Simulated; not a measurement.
# Si2Pt2Th, HSE06 with spin-orbit coupling: a self-consistent calculation at fixed positions

Program: an electronic-structure code (development build), plane waves with its own PAW datasets. The cell is strained, with displaced atoms. It was generated, and needn't be a real material.

## Input

Lengths are in Å, energies in eV and positions fractional. Keys for the starting density, mixing and convergence are left out.

```yaml
crystal:
  lattice:
    - [-0.063191, 4.299688, -0.088613]
    - [4.431669, -0.063191, -0.180758]
    - [2.392061, 2.220129, -5.231246]
  atoms:
    - { symbol: Si, position: [0.354629, 0.367907, 0.269023] }
    - { symbol: Si, position: [0.627969, 0.630737, 0.742573] }
    - { symbol: Pt, position: [0.732426, 0.233887, 0.520701] }
    - { symbol: Pt, position: [0.250547, 0.752331, 0.500694] }
    - { symbol: Th, position: [0.004853, 0.990328, 0.002537] }
kpoints:
  mp_grid: { grid: [3, 3, 2], shift: [0, 0, 0] }
magnetization:
  noncollinear: true
  spin_orbit: true
scf:
  occupations: { method: fermi_dirac }
hamiltonian:
  pseudopotentials: { kind: paw_fr }
  xc: hse06
basis:
  ecutwfc: 420
```

## Result

The hybrid ran on the mesh above. Its free energy and density were then corrected to a 5×5×4 mesh, by adding the change that a PBE run showed between the two meshes.

- Free energy: -39619.7072 eV per cell, -7923.9414 eV per atom (its zero depends on the PAW datasets)
- Valence electrons: 56
- k-points at the start of the run: 10
- Spin: spinor wavefunctions, with every site's spin moment under 0.01 μB

Electrons near each atom are the smooth valence density's integral over a sphere (radii in Å: Si 1.40, Pt 1.40, Th 1.40). The spheres may overlap, only waves up to 11 Å⁻¹ are summed, and the values aren't ionic charges.

| Atom | Electrons |
|---|---|
| Si 1 | 3.55 |
| Si 2 | 3.61 |
| Pt 3 | 17.21 |
| Pt 4 | 17.20 |
| Th 5 | 8.35 |

Long-wave Fourier components of the smooth valence density, as its integral over the cell times exp(-iG·r), in electrons:

| h k l | d, Å | Re | Im |
|---|---|---|---|
| 0 0 1 | 5.080 | -22.5 | 1.91 |
| 0 1 1 | 4.180 | 3.64 | 0.38 |
| 1 0 1 | 4.018 | 3.09 | -0.33 |
| 0 1 0 | 3.936 | 4.82 | 0.42 |
| 1 0 0 | 3.898 | 1.81 | -0.40 |
| 1 -1 0 | 3.130 | -16.3 | -0.48 |
| 1 1 1 | 3.033 | -16.1 | -0.56 |
| 0 1 2 | 2.802 | 3.15 | 0.14 |
| 1 0 2 | 2.716 | 5.45 | -0.31 |
| 1 1 2 | 2.709 | 22.5 | -0.74 |
| 1 -1 -1 | 2.698 | 22.2 | 1.27 |
| 1 -1 1 | 2.633 | 21.5 | -1.37 |
| 1 0 -1 | 2.607 | 5.82 | 0.32 |
| 0 1 -1 | 2.587 | 1.22 | -0.02 |

This state isn't known to be the ground state.
